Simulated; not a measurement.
# Hf2Ge4, r2SCAN: a self-consistent calculation at fixed positions

Program: an electronic-structure code (development build), plane waves with its own PAW datasets. The cell is strained, with displaced atoms. It was generated, and needn't be a real material.

## Input

Lengths are in Å, energies in eV and positions fractional. Keys for the starting density, mixing and convergence are left out.

```yaml
crystal:
  lattice:
    - [3.893811, 0.040961, 0.031588]
    - [1.866367, -7.578759, -0.205756]
    - [-0.031294, -0.111625, -3.842958]
  atoms:
    - { symbol: Hf, position: [0.093149, 0.794528, 0.7457] }
    - { symbol: Hf, position: [0.919465, 0.216327, 0.247635] }
    - { symbol: Ge, position: [0.753529, 0.494377, 0.76216] }
    - { symbol: Ge, position: [0.241709, 0.507437, 0.223427] }
    - { symbol: Ge, position: [0.459968, 0.124503, 0.801969] }
    - { symbol: Ge, position: [0.569083, 0.863679, 0.252182] }
kpoints:
  mp_grid: { grid: [5, 3, 5], shift: [0.5, 0.0, 0.0] }
magnetization:
  spin_polarized: false
scf:
  occupations: { method: fermi_dirac }
  lower_state_search: "off"
hamiltonian:
  pseudopotentials: { kind: paw }
  xc: r2scan
basis:
  ecutwfc: 500
```

## Result

- Free energy: -48680.0808 eV per cell, -8113.3468 eV per atom (its zero depends on the PAW datasets)
- Energy extrapolated to zero smearing: -48680.0489 eV per cell
- Valence electrons: 108
- k-points at the start of the run: 38
- Spin: not polarised

Electrons near each atom are the smooth valence density's integral over a sphere (radii in Å: Hf 1.40, Ge 1.40). The spheres may overlap, only waves up to 11 Å⁻¹ are summed, and the values aren't ionic charges.

| Atom | Electrons |
|---|---|
| Hf 1 | 23.93 |
| Hf 2 | 23.92 |
| Ge 3 | 13.02 |
| Ge 4 | 13.02 |
| Ge 5 | 13.09 |
| Ge 6 | 13.11 |

Long-wave Fourier components of the smooth valence density, as the integral over the cell of the density times exp(-iG·r), in electrons:

| h k l | d, Å | Re | Im |
|---|---|---|---|
| 0 1 0 | 7.588 | 3.43 | 0.40 |
| 0 0 1 | 3.838 | 5.80 | -0.46 |
| 0 2 0 | 3.794 | -14.7 | 2.03 |
| 1 0 0 | 3.789 | 14.2 | 0.54 |
| 1 1 0 | 3.752 | 8.76 | -1.01 |
| 0 1 1 | 3.507 | -21.4 | -1.91 |
| 0 1 -1 | 3.348 | 20.1 | -4.45 |
| 1 -1 0 | 3.116 | -19.9 | 1.03 |
| 1 2 0 | 3.055 | -24.0 | 2.04 |
| 0 2 1 | 2.780 | 3.46 | -1.04 |
| 1 0 -1 | 2.737 | -7.44 | -0.20 |
| 1 1 -1 | 2.684 | 10.0 | -0.81 |
| 1 1 1 | 2.682 | -15.0 | 4.54 |
| 1 0 1 | 2.658 | 1.78 | -2.24 |

This state isn't known to be the ground state.
